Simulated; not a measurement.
# Pb4O4H2I2, PBE: a self-consistent calculation at fixed positions

Program: an electronic-structure code (development build), plane waves with its own PAW datasets. The cell is strained, with displaced atoms. It was generated, and needn't be a real material.

## Input

Lengths are in Å, energies in eV and positions fractional. Keys for the starting density, mixing and convergence are left out.

```yaml
crystal:
  lattice:
    - [-0.025799, 4.218686, -0.010213]
    - [7.159121, -2.152507, -0.002847]
    - [3.531979, 0.001084, -9.169658]
  atoms:
    - { symbol: Pb, position: [0.668077, 0.298707, 0.465366] }
    - { symbol: Pb, position: [0.35004, 0.701502, 0.541616] }
    - { symbol: Pb, position: [0.663143, 0.324866, 0.854026] }
    - { symbol: Pb, position: [0.329784, 0.671534, 0.145267] }
    - { symbol: O, position: [0.754633, 0.495128, 0.61324] }
    - { symbol: O, position: [0.238391, 0.501717, 0.387891] }
    - { symbol: O, position: [0.742152, 0.473929, 0.169877] }
    - { symbol: O, position: [0.257011, 0.518448, 0.83412] }
    - { symbol: H, position: [0.684798, 0.384177, 0.114339] }
    - { symbol: H, position: [0.308547, 0.62678, 0.886648] }
    - { symbol: I, position: [0.486738, 0.985628, 0.767397] }
    - { symbol: I, position: [0.507144, 0.016447, 0.229513] }
kpoints:
  mp_grid: { grid: [5, 3, 2], shift: [0.5, 0.0, 0.5] }
magnetization:
  spin_polarized: false
scf:
  occupations: { method: fermi_dirac, width: 0.0971 }
  lower_state_search: "off"
hamiltonian:
  pseudopotentials: { kind: paw }
  xc: pbe
basis:
  ecutwfc: 420
```

## Result

- Free energy: -64952.6350 eV per cell, -5412.7196 eV per atom (its zero depends on the PAW datasets)
- Energy extrapolated to zero smearing: -64952.6350 eV per cell
- Valence electrons: 116
- k-points at the start of the run: 15
- Spin: not polarised

Electrons near each atom are the smooth valence density's integral over a sphere (radii in Å: Pb 1.40, O 0.95, H 0.66, I 1.40). The spheres may overlap, only waves up to 11 Å⁻¹ are summed, and the values aren't ionic charges.

| Atom | Electrons |
|---|---|
| Pb 1 | 11.88 |
| Pb 2 | 11.84 |
| Pb 3 | 11.96 |
| Pb 4 | 11.95 |
| O 5 | 5.58 |
| O 6 | 5.57 |
| O 7 | 5.77 |
| O 8 | 5.69 |
| H 9 | 1.03 |
| H 10 | 0.83 |
| I 11 | 15.20 |
| I 12 | 15.18 |

Long-wave Fourier components of the smooth valence density, as its integral over the cell times exp(-iG·r), in electrons:

| h k l | d, Å | Re | Im |
|---|---|---|---|
| 0 0 1 | 9.166 | -7.22 | 0.54 |
| 0 1 0 | 6.665 | -12.3 | -0.67 |
| 0 1 1 | 6.650 | 12.4 | 0.15 |
| 0 1 -1 | 4.652 | 0.17 | -0.07 |
| 0 1 2 | 4.636 | -1.71 | -0.16 |
| 0 0 2 | 4.583 | -16.6 | -1.19 |
| 1 -1 0 | 4.037 | -49.7 | -0.10 |
| 1 0 0 | 4.007 | -45.2 | -0.10 |
| 1 -1 -1 | 3.846 | -2.95 | -0.83 |
| 1 0 1 | 3.834 | -4.26 | -1.73 |
| 0 2 1 | 3.573 | -2.66 | -0.74 |
| 1 -1 1 | 3.560 | 7.00 | -0.33 |
| 1 0 -1 | 3.528 | 4.27 | -0.09 |
| 0 2 0 | 3.333 | 17.6 | 0.15 |

This state isn't known to be the ground state.
